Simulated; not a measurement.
# O8Rh4, PBE +U: a self-consistent calculation at fixed positions

Program: an electronic-structure code (development build), plane waves with its own PAW datasets. The cell matches entry 1538934 of the Crystallography Open Database, at 1.023 times its volume per atom.

## Input

Lengths are in Å, energies in eV and positions fractional. Keys for the starting density, mixing and convergence are left out.

```yaml
crystal:
  lattice:
    - [4.523572, 0.0, 3.11379761]
    - [0.0, 4.523572, 0.0]
    - [4.523572, 0.0, -3.11379761]
  atoms:
    - { symbol: O, position: [0.1535, 0.307, 0.1535], spin: 0.0 }
    - { symbol: O, position: [0.6535, 0.307, 0.6535], spin: 0.0 }
    - { symbol: O, position: [0.3465, 0.807, 0.8465], spin: 0.0 }
    - { symbol: O, position: [0.8465, 0.807, 0.3465], spin: 0.0 }
    - { symbol: O, position: [0.3465, 0.693, 0.3465], spin: 0.0 }
    - { symbol: O, position: [0.8465, 0.693, 0.8465], spin: 0.0 }
    - { symbol: O, position: [0.1535, 0.193, 0.6535], spin: 0.0 }
    - { symbol: O, position: [0.6535, 0.193, 0.1535], spin: 0.0 }
    - { symbol: Rh, position: [0.0, 0.0, 0.0], spin: 1.0 }
    - { symbol: Rh, position: [0.5, 0.0, 0.5], spin: 1.0 }
    - { symbol: Rh, position: [0.0, 0.5, 0.5], spin: 1.0 }
    - { symbol: Rh, position: [0.5, 0.5, 0.0], spin: 1.0 }
kpoints:
  mp_grid: { grid: [4, 4, 4], shift: [0.5, 0.5, 0.5] }
magnetization:
  spin_polarized: true
scf:
  occupations: { method: fermi_dirac, width: 0.1226 }
  lower_state_search: "off"
hamiltonian:
  pseudopotentials: { kind: paw }
  xc: pbe
  hubbard: { projectors: atomic, sites: [{ species: Rh, l: d, u_eff: 2.71 }] }
basis:
  ecutwfc: 420
```

## Result

- Free energy: -30133.9846 eV per cell, -2511.1654 eV per atom (its zero depends on the PAW datasets)
- Energy extrapolated to zero smearing: -30133.8144 eV per cell
- Valence electrons: 116
- k-points at the start of the run: 12
- Spin: collinear, with every site's spin moment under 0.01 μB

Electrons near each atom are the smooth valence density's integral over a sphere (radii in Å: O 0.95, Rh 1.40). The spheres may overlap, only waves up to 11 Å⁻¹ are summed, and the values aren't ionic charges.

| Atom | Electrons |
|---|---|
| O 1 | 5.67 |
| O 2 | 5.67 |
| O 3 | 5.67 |
| O 4 | 5.67 |
| O 5 | 5.67 |
| O 6 | 5.67 |
| O 7 | 5.67 |
| O 8 | 5.67 |
| Rh 9 | 16.91 |
| Rh 10 | 16.91 |
| Rh 11 | 16.91 |
| Rh 12 | 16.91 |

Long-wave Fourier components of the smooth valence density, as its integral over the cell times exp(-iG·r), in electrons:

| h k l | d, Å | Re | Im |
|---|---|---|---|
| 1 1 1 | 3.199 | 48.5 | 0.00 |
| 1 -1 1 | 3.199 | 48.5 | 0.00 |
| 0 0 2 | 2.565 | 25.6 | 0.00 |
| 1 1 -1 | 2.565 | 25.6 | 0.00 |
| 1 -1 -1 | 2.565 | 25.6 | 0.00 |
| 2 0 0 | 2.565 | 25.6 | 0.00 |
| 2 0 2 | 2.262 | 10.9 | 0.00 |
| 0 2 0 | 2.262 | 10.9 | 0.00 |
| 0 1 2 | 2.231 | -23.8 | 0.00 |
| 0 1 -2 | 2.231 | 23.8 | 0.00 |
| 2 1 0 | 2.231 | -23.8 | 0.00 |
| 2 -1 0 | 2.231 | 23.8 | 0.00 |
| 2 1 2 | 2.023 | 15.0 | 0.00 |
| 2 -1 2 | 2.023 | -15.0 | 0.00 |

This state isn't known to be the ground state.
